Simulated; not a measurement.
# YbMn2Ge2, PBE: a self-consistent calculation at fixed positions

Program: an electronic-structure code (development build), plane waves with its own PAW datasets. The cell is a known structure type with other elements put in, then strained and with its atoms displaced. It was generated, and needn't be a real material.

## Input

Lengths are in Å, energies in eV and positions fractional. Keys for the starting density, mixing and convergence are left out.

```yaml
crystal:
  lattice:
    - [4.296257, -0.006969, -0.099565]
    - [-2.154164, 3.503735, 0.028521]
    - [-0.163791, -0.040388, 6.795069]
  atoms:
    - { symbol: Yb, position: [0.109926, 0.139089, 0.001468] }
    - { symbol: Mn, position: [0.322911, 0.65951, 0.625948] }
    - { symbol: Mn, position: [0.673444, 0.332084, 0.36403] }
    - { symbol: Ge, position: [0.294423, 0.630142, 0.240323] }
    - { symbol: Ge, position: [0.637983, 0.409026, 0.757321] }
kpoints:
  mp_grid: { grid: [5, 5, 3], shift: [0.5, 0.0, 0.5] }
magnetization:
  spin_polarized: false
scf:
  occupations: { method: fermi_dirac }
  lower_state_search: "off"
hamiltonian:
  pseudopotentials: { kind: paw }
  xc: pbe
basis:
  ecutwfc: 420
```

## Result

- Free energy: -30179.7615 eV per cell, -6035.9523 eV per atom (its zero depends on the PAW datasets)
- Energy extrapolated to zero smearing: -30179.5626 eV per cell
- Valence electrons: 82
- k-points at the start of the run: 38
- Spin: not polarised

Electrons near each atom are the smooth valence density's integral over a sphere (radii in Å: Yb 1.40, Mn 1.40, Ge 1.40). The spheres may overlap, only waves up to 11 Å⁻¹ are summed, and the values aren't ionic charges.

| Atom | Electrons |
|---|---|
| Yb 1 | 22.23 |
| Mn 2 | 14.34 |
| Mn 3 | 14.27 |
| Ge 4 | 13.23 |
| Ge 5 | 13.15 |

Long-wave Fourier components of the smooth valence density, as its integral over the cell times exp(-iG·r), in electrons:

| h k l | d, Å | Re | Im |
|---|---|---|---|
| 0 0 1 | 6.789 | 4.46 | -0.79 |
| 1 -1 0 | 3.666 | 1.60 | 2.13 |
| 1 0 0 | 3.653 | -6.35 | -13.9 |
| 0 1 0 | 3.500 | -16.3 | -12.1 |
| 0 0 2 | 3.394 | -4.73 | -0.76 |
| 1 0 -1 | 3.281 | 22.8 | -7.19 |
| 1 -1 -1 | 3.272 | 19.3 | -4.22 |
| 1 -1 1 | 3.180 | 29.2 | 9.39 |
| 1 0 1 | 3.156 | 15.8 | -14.0 |
| 0 1 -1 | 3.127 | 18.3 | -11.2 |
| 0 1 1 | 3.096 | 16.3 | -14.6 |
| 1 0 -2 | 2.547 | 38.2 | -8.07 |
| 1 -1 -2 | 2.534 | 1.11 | 4.64 |
| 0 1 -2 | 2.452 | 6.55 | -11.9 |

This state isn't known to be the ground state.
